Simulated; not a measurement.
# O7Mo2Cu2, PBEsol: a self-consistent calculation at fixed positions

Program: an electronic-structure code (development build), plane waves with its own PAW datasets. The cell is a crystal's, with a point defect. It was generated, and needn't be a real material.

## Input

Lengths are in Å, energies in eV and positions fractional. Keys for the starting density, mixing and convergence are left out.

```yaml
crystal:
  lattice:
    - [4.812342, 0.030349, -0.003506]
    - [-0.189305, 4.837173, -0.093146]
    - [-0.937465, -0.052434, 5.812341]
  atoms:
    - { symbol: O, position: [0.193362, 0.432239, 0.61294] }
    - { symbol: Mo, position: [0.012393, 0.243106, 0.329835] }
    - { symbol: Mo, position: [0.946503, 0.740895, 0.671836] }
    - { symbol: O, position: [0.220507, 0.954141, 0.403757] }
    - { symbol: O, position: [0.770068, 0.047394, 0.592817] }
    - { symbol: Cu, position: [0.470276, 0.252908, 0.8317] }
    - { symbol: Cu, position: [0.521681, 0.752595, 0.165994] }
    - { symbol: O, position: [0.24769, 0.430236, 0.144867] }
    - { symbol: O, position: [0.750395, 0.553611, 0.851884] }
    - { symbol: O, position: [0.726876, 0.064433, 0.117217] }
    - { symbol: O, position: [0.251978, 0.895083, 0.880724] }
kpoints:
  mp_grid: { grid: [4, 4, 3], shift: [0.5, 0.0, 0.5] }
magnetization:
  spin_polarized: false
scf:
  occupations: { method: cold, width: 0.0229 }
  lower_state_search: "off"
hamiltonian:
  pseudopotentials: { kind: paw }
  xc: pbesol
total_charge: -1
basis:
  ecutwfc: 420
```

## Result

- Free energy: -26884.7769 eV per cell, -2444.0706 eV per atom (its zero depends on the PAW datasets)
- Energy extrapolated to zero smearing: -26884.7766 eV per cell
- Valence electrons: 109
- k-points at the start of the run: 24
- Spin: not polarised

Electrons near each atom are the smooth valence density's integral over a sphere (radii in Å: O 0.95, Mo 1.40, Cu 1.40). The spheres may overlap, only waves up to 11 Å⁻¹ are summed, and the values aren't ionic charges.

| Atom | Electrons |
|---|---|
| O 1 | 5.77 |
| Mo 2 | 13.66 |
| Mo 3 | 13.90 |
| O 4 | 5.70 |
| O 5 | 5.74 |
| Cu 6 | 18.86 |
| Cu 7 | 18.88 |
| O 8 | 5.61 |
| O 9 | 5.74 |
| O 10 | 5.73 |
| O 11 | 5.68 |

Long-wave Fourier components of the smooth valence density, as its integral over the cell times exp(-iG·r), in electrons:

| h k l | d, Å | Re | Im |
|---|---|---|---|
| 0 0 1 | 5.810 | 7.94 | 3.83 |
| 0 1 0 | 4.837 | 4.48 | -1.58 |
| 1 0 0 | 4.747 | -9.91 | -3.28 |
| 1 0 -1 | 4.005 | -25.1 | 0.93 |
| 0 1 -1 | 3.768 | -11.6 | 7.30 |
| 0 1 1 | 3.669 | 4.39 | -2.52 |
| 1 -1 0 | 3.452 | 5.49 | 5.40 |
| 1 0 1 | 3.417 | -28.1 | 2.82 |
| 1 1 0 | 3.328 | -7.19 | 3.41 |
| 1 -1 -1 | 3.104 | -42.3 | -4.64 |
| 1 1 -1 | 3.067 | 31.9 | 1.48 |
| 0 0 2 | 2.905 | -20.2 | -4.34 |
| 1 -1 1 | 2.848 | 40.0 | -1.55 |
| 1 1 1 | 2.736 | -31.2 | -4.75 |

This state isn't known to be the ground state.
